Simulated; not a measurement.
# AgGa3, a composed functional: a self-consistent calculation at fixed positions

Program: an electronic-structure code (development build), plane waves with its own PAW datasets. The cell is a crystal's, with a point defect. It was generated, and needn't be a real material.

## Input

Lengths are in Å, energies in eV and positions fractional. Keys for the starting density, mixing and convergence are left out.

```yaml
crystal:
  lattice:
    - [4.228306, 0.009633, -0.040455]
    - [0.009633, 4.258485, 0.028134]
    - [-0.040455, 0.028134, 4.256819]
  atoms:
    - { symbol: Ag, position: [0.990283, 0.475954, 0.489626] }
    - { symbol: Ga, position: [0.528102, 0.972645, 0.531916] }
    - { symbol: Ga, position: [0.484801, 0.512251, 0.011279] }
    - { symbol: Ga, position: [0.021993, 0.010371, 0.040611] }
kpoints:
  mp_grid: { grid: [4, 4, 4], shift: [0.5, 0.0, 0.0] }
magnetization:
  spin_polarized: false
scf:
  occupations: { method: fermi_dirac }
  lower_state_search: "off"
hamiltonian:
  pseudopotentials: { kind: paw }
  xc: { exchange: r2scan, correlation: pbe }
basis:
  ecutwfc: 500
```

## Result

- Free energy: -18971.6984 eV per cell, -4742.9246 eV per atom (its zero depends on the PAW datasets)
- Energy extrapolated to zero smearing: -18971.6765 eV per cell
- Valence electrons: 58
- k-points at the start of the run: 32
- Spin: not polarised

Electrons near each atom are the smooth valence density's integral over a sphere (radii in Å: Ag 1.40, Ga 1.40). The spheres may overlap, only waves up to 11 Å⁻¹ are summed, and the values aren't ionic charges.

| Atom | Electrons |
|---|---|
| Ag 1 | 18.01 |
| Ga 2 | 11.83 |
| Ga 3 | 11.83 |
| Ga 4 | 11.83 |

Long-wave Fourier components of the smooth valence density, as its integral over the cell times exp(-iG·r), in electrons:

| h k l | d, Å | Re | Im |
|---|---|---|---|
| 0 1 0 | 4.258 | -4.69 | -0.37 |
| 0 0 1 | 4.256 | -4.85 | -2.31 |
| 1 0 0 | 4.228 | 4.80 | 0.33 |
| 0 1 1 | 3.030 | 2.97 | 1.49 |
| 1 0 -1 | 3.029 | -3.55 | -0.17 |
| 1 1 0 | 3.007 | -3.49 | -4.30 |
| 1 -1 0 | 2.993 | -3.13 | 5.12 |
| 0 1 -1 | 2.990 | 3.99 | -0.45 |
| 1 0 1 | 2.971 | -4.76 | -8.60 |
| 1 -1 -1 | 2.475 | 34.3 | 0.54 |
| 1 1 -1 | 2.461 | 34.4 | 4.26 |
| 1 1 1 | 2.451 | 33.2 | -2.64 |
| 1 -1 1 | 2.422 | 32.7 | -6.14 |
| 0 2 0 | 2.129 | 29.8 | 3.10 |

This state isn't known to be the ground state.
